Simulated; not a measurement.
# Na4Te8, PBE: a self-consistent calculation at fixed positions

Program: an electronic-structure code (development build), plane waves with its own PAW datasets. The cell is a known structure type with other elements put in, then strained and with its atoms displaced. It was generated, and needn't be a real material.

## Input

Lengths are in Å, energies in eV and positions fractional. Keys for the starting density, mixing and convergence are left out.

```yaml
crystal:
  lattice:
    - [7.124558, -0.018412, -0.017038]
    - [-0.018412, 7.113746, -0.025003]
    - [-0.017038, -0.025003, 7.105829]
  atoms:
    - { symbol: Na, position: [0.007412, 0.012165, 0.992233] }
    - { symbol: Na, position: [0.520728, 0.979375, 0.530706] }
    - { symbol: Na, position: [0.507607, 0.4967, 0.999839] }
    - { symbol: Na, position: [0.972355, 0.517157, 0.499766] }
    - { symbol: Te, position: [0.378737, 0.408125, 0.422335] }
    - { symbol: Te, position: [0.075495, 0.628194, 0.830067] }
    - { symbol: Te, position: [0.828497, 0.080701, 0.629625] }
    - { symbol: Te, position: [0.58705, 0.917432, 0.069806] }
    - { symbol: Te, position: [0.598742, 0.593808, 0.606737] }
    - { symbol: Te, position: [0.896288, 0.391398, 0.125808] }
    - { symbol: Te, position: [0.177359, 0.872648, 0.379859] }
    - { symbol: Te, position: [0.372417, 0.151011, 0.864838] }
kpoints:
  mp_grid: { grid: [3, 3, 3], shift: [0.5, 0.5, 0.5] }
magnetization:
  spin_polarized: false
scf:
  occupations: { method: fermi_dirac }
  lower_state_search: "off"
hamiltonian:
  pseudopotentials: { kind: paw }
  xc: pbe
basis:
  ecutwfc: 420
```

## Result

- Free energy: -61785.1255 eV per cell, -5148.7605 eV per atom (its zero depends on the PAW datasets)
- Energy extrapolated to zero smearing: -61784.9557 eV per cell
- Valence electrons: 164
- k-points at the start of the run: 14
- Spin: not polarised

Electrons near each atom are the smooth valence density's integral over a sphere (radii in Å: Na 1.40, Te 1.40). The spheres may overlap, only waves up to 11 Å⁻¹ are summed, and the values aren't ionic charges.

| Atom | Electrons |
|---|---|
| Na 1 | 8.39 |
| Na 2 | 8.69 |
| Na 3 | 8.38 |
| Na 4 | 8.54 |
| Te 5 | 14.18 |
| Te 6 | 14.02 |
| Te 7 | 14.03 |
| Te 8 | 14.03 |
| Te 9 | 14.26 |
| Te 10 | 14.03 |
| Te 11 | 13.97 |
| Te 12 | 14.11 |

Long-wave Fourier components of the smooth valence density, as its integral over the cell times exp(-iG·r), in electrons:

| h k l | d, Å | Re | Im |
|---|---|---|---|
| 1 0 0 | 7.124 | -6.89 | 0.05 |
| 0 1 0 | 7.114 | -1.66 | 1.36 |
| 0 0 1 | 7.106 | -4.54 | 11.9 |
| 1 -1 0 | 5.047 | -7.56 | -2.99 |
| 0 1 -1 | 5.045 | 7.84 | -9.39 |
| 1 0 -1 | 5.043 | 9.58 | 4.93 |
| 1 1 0 | 5.021 | -1.72 | 3.81 |
| 1 0 1 | 5.019 | 0.19 | 0.83 |
| 0 1 1 | 5.010 | 7.07 | -4.34 |
| 1 -1 1 | 4.118 | -3.35 | 4.43 |
| 1 1 -1 | 4.117 | 1.21 | -0.10 |
| 1 -1 -1 | 4.112 | -5.98 | -7.77 |
| 1 1 1 | 4.084 | -26.5 | -9.86 |
| 2 0 0 | 3.562 | 32.7 | 3.07 |

This state isn't known to be the ground state.
